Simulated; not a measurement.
# GdNi2Ge2, r2SCAN +U: a self-consistent calculation at fixed positions

Program: an electronic-structure code (development build), plane waves with its own PAW datasets. The cell is a known structure type with other elements put in, then strained and with its atoms displaced. It was generated, and needn't be a real material.

## Input

Lengths are in Å, energies in eV and positions fractional. Keys for the starting density, mixing and convergence are left out.

```yaml
crystal:
  lattice:
    - [0.038889, 4.111375, -0.032026]
    - [4.011494, 0.038889, -0.143358]
    - [2.203886, 2.115053, -5.16489]
  atoms:
    - { symbol: Gd, position: [0.992485, 0.015084, 0.004773] }
    - { symbol: Ni, position: [0.728624, 0.217743, 0.553967] }
    - { symbol: Ni, position: [0.253086, 0.72349, 0.505] }
    - { symbol: Ge, position: [0.347633, 0.38115, 0.224729] }
    - { symbol: Ge, position: [0.643925, 0.679513, 0.714451] }
kpoints:
  mp_grid: { grid: [5, 5, 4], shift: [0.5, 0.5, 0.5] }
magnetization:
  spin_polarized: true
scf:
  occupations: { method: cold, width: 0.1313 }
hamiltonian:
  pseudopotentials: { kind: paw }
  xc: r2scan
  hubbard:
    projectors: atomic
    sites:
      - { species: Gd, l: f, u_eff: 5.35 }
      - { species: Ni, l: d, u_eff: 2.22 }
basis:
  ecutwfc: 500
```

## Result

- Free energy: -29642.9842 eV per cell, -5928.5968 eV per atom (its zero depends on the PAW datasets)
- Energy extrapolated to zero smearing: -29642.9861 eV per cell
- Valence electrons: 82
- k-points at the start of the run: 50
- Spin: collinear
- Total spin moment of the cell: about 7.6 μB

Electrons near each atom are the smooth valence density's integral over a sphere (radii in Å: Gd 1.40, Ni 1.38, Ge 1.40). The spheres may overlap, only waves up to 11 Å⁻¹ are summed, and the values aren't ionic charges. The spin moments are the program's own, from other spheres that don't overlap.

| Atom | Electrons | Spin moment, μB |
|---|---|---|
| Gd 1 | 15.68 | 7.15 |
| Ni 2 | 18.11 | 0.12 |
| Ni 3 | 17.82 | 0.12 |
| Ge 4 | 13.12 | 0.00 |
| Ge 5 | 13.73 | 0.00 |

Long-wave Fourier components of the smooth valence density, as its integral over the cell times exp(-iG·r), in electrons:

| h k l | d, Å | Re | Im |
|---|---|---|---|
| 0 0 1 | 5.067 | -18.0 | 5.34 |
| 1 0 1 | 3.829 | -6.65 | -3.18 |
| 0 1 1 | 3.817 | -0.83 | -1.53 |
| 1 0 0 | 3.790 | -3.04 | 0.09 |
| 0 1 0 | 3.637 | 0.06 | 1.33 |
| 1 1 1 | 2.895 | 1.41 | -1.84 |
| 1 -1 0 | 2.842 | 1.59 | 8.86 |
| 0 1 2 | 2.677 | 13.3 | 2.14 |
| 1 0 2 | 2.629 | 25.3 | 2.66 |
| 1 0 -1 | 2.591 | 29.0 | -0.29 |
| 1 1 2 | 2.583 | 37.4 | -3.23 |
| 0 0 2 | 2.534 | 14.7 | -15.7 |
| 1 -1 -1 | 2.522 | 32.5 | 2.86 |
| 0 1 -1 | 2.496 | 17.8 | -7.44 |

This state isn't known to be the ground state.
